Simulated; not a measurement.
# NiF3, a composed functional: a self-consistent calculation at fixed positions

Program: an electronic-structure code (development build), plane waves with its own PAW datasets. The cell is a known structure type with other elements put in, at an estimated volume. It was generated, and needn't be a real material.

## Input

Lengths are in Å, energies in eV and positions fractional. Keys for the starting density, mixing and convergence are left out.

```yaml
crystal:
  lattice:
    - [3.784302, 0.0, 0.0]
    - [0.0, 3.784302, 0.0]
    - [0.0, 0.0, 3.784302]
  atoms:
    - { symbol: Ni, position: [0.0, 0.0, 0.0], spin: 2.0 }
    - { symbol: F, position: [0.5, 0.0, 0.0] }
    - { symbol: F, position: [0.0, 0.5, 0.0] }
    - { symbol: F, position: [0.0, 0.0, 0.5] }
kpoints:
  mp_grid: { grid: [3, 3, 3], shift: [0, 0, 0] }
magnetization:
  spin_polarized: true
scf:
  occupations: { method: gaussian, width: 0.2624 }
hamiltonian:
  pseudopotentials: { kind: paw }
  xc: { preset: r2scan0, exx: 0.068 }
basis:
  ecutwfc: 500
```

## Result

The hybrid ran on the mesh above. Its free energy and density were then corrected to a 5×5×5 mesh, by adding the change that an r2SCAN run showed between the two meshes.

- Free energy: -8272.2097 eV per cell, -2068.0524 eV per atom (its zero depends on the PAW datasets)
- Valence electrons: 39
- k-points at the start of the run: 4
- Spin: collinear
- Total spin moment of the cell: about 1.1 μB

Electrons near each atom are the smooth valence density's integral over a sphere (radii in Å: Ni 1.38, F 0.96). The spheres may overlap, only waves up to 11 Å⁻¹ are summed, and the values aren't ionic charges. The spin moments are the program's own, from other spheres that don't overlap.

| Atom | Electrons | Spin moment, μB |
|---|---|---|
| Ni 1 | 18.17 | 1.15 |
| F 2 | 6.71 | -0.07 |
| F 3 | 6.71 | -0.07 |
| F 4 | 6.71 | -0.07 |

Long-wave Fourier components of the smooth valence density, as the integral over the cell of the density times exp(-iG·r), in electrons:

| h k l | d, Å | Re | Im |
|---|---|---|---|
| 0 0 1 | 3.784 | 20.4 | 0.00 |
| 0 1 0 | 3.784 | 20.4 | 0.00 |
| 1 0 0 | 3.784 | 20.4 | 0.00 |
| 0 1 1 | 2.676 | 7.38 | 0.00 |
| 0 1 -1 | 2.676 | 7.38 | 0.00 |
| 1 0 1 | 2.676 | 7.38 | 0.00 |
| 1 0 -1 | 2.676 | 7.38 | 0.00 |
| 1 1 0 | 2.676 | 7.38 | 0.00 |
| 1 -1 0 | 2.676 | 7.38 | 0.00 |
| 1 1 1 | 2.185 | -1.92 | 0.00 |
| 1 1 -1 | 2.185 | -1.92 | 0.00 |
| 1 -1 1 | 2.185 | -1.92 | 0.00 |
| 1 -1 -1 | 2.185 | -1.92 | 0.00 |
| 0 0 2 | 1.892 | 21.2 | 0.00 |

This state isn't known to be the ground state. The atoms' spin moments are those before the correction to the finer mesh.
